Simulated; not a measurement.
# NdS2Rb, r2SCAN: a self-consistent calculation at fixed positions

Program: an electronic-structure code (development build), plane waves with its own PAW datasets. The cell is strained, with displaced atoms. It was generated, and needn't be a real material.

## Input

Lengths are in Å, energies in eV and positions fractional. Keys for the starting density, mixing and convergence are left out.

```yaml
crystal:
  lattice:
    - [1.98369, 3.605706, 0.008814]
    - [-2.087592, 3.665693, -0.018244]
    - [-2.003723, 1.231984, 7.69282]
  atoms:
    - { symbol: Nd, position: [0.52039, 0.988299, 0.511791] }
    - { symbol: S, position: [0.246816, 0.515765, 0.697528] }
    - { symbol: S, position: [0.77121, 0.45168, 0.302299] }
    - { symbol: Rb, position: [0.984248, 0.979681, 0.002698] }
kpoints:
  mp_grid: { grid: [5, 5, 3], shift: [0.5, 0.0, 0.5] }
magnetization:
  spin_polarized: false
scf:
  occupations: { method: fermi_dirac, width: 0.1499 }
  lower_state_search: standard
hamiltonian:
  pseudopotentials: { kind: paw }
  xc: r2scan
basis:
  ecutwfc: 500
```

## Result

- Free energy: -12440.4925 eV per cell, -3110.1231 eV per atom (its zero depends on the PAW datasets)
- Energy extrapolated to zero smearing: -12440.1927 eV per cell
- Valence electrons: 35
- k-points at the start of the run: 38
- Spin: not polarised

Electrons near each atom are the smooth valence density's integral over a sphere (radii in Å: Nd 1.40, S 1.32, Rb 1.40). The spheres may overlap, only waves up to 11 Å⁻¹ are summed, and the values aren't ionic charges.

| Atom | Electrons |
|---|---|
| Nd 1 | 11.46 |
| S 2 | 5.42 |
| S 3 | 5.36 |
| Rb 4 | 7.48 |

Long-wave Fourier components of the smooth valence density, as its integral over the cell times exp(-iG·r), in electrons:

| h k l | d, Å | Re | Im |
|---|---|---|---|
| 0 0 1 | 7.707 | -7.87 | 0.73 |
| 0 0 2 | 3.854 | 7.70 | -1.44 |
| 1 1 0 | 3.592 | -2.02 | 1.63 |
| 0 1 1 | 3.546 | -1.88 | 0.65 |
| 1 0 0 | 3.474 | -2.11 | 1.43 |
| 1 1 1 | 3.465 | 5.81 | -0.27 |
| 0 1 0 | 3.446 | 5.93 | 0.50 |
| 1 0 -1 | 3.348 | 5.91 | 0.50 |
| 1 1 -1 | 3.080 | 16.0 | 1.41 |
| 0 1 2 | 3.036 | 15.8 | 0.43 |
| 1 0 1 | 3.013 | 15.6 | -1.24 |
| 0 1 -1 | 2.856 | 0.27 | -0.08 |
| 1 1 2 | 2.854 | 0.33 | 2.12 |
| 1 0 -2 | 2.781 | 0.35 | 0.24 |

This state isn't known to be the ground state.
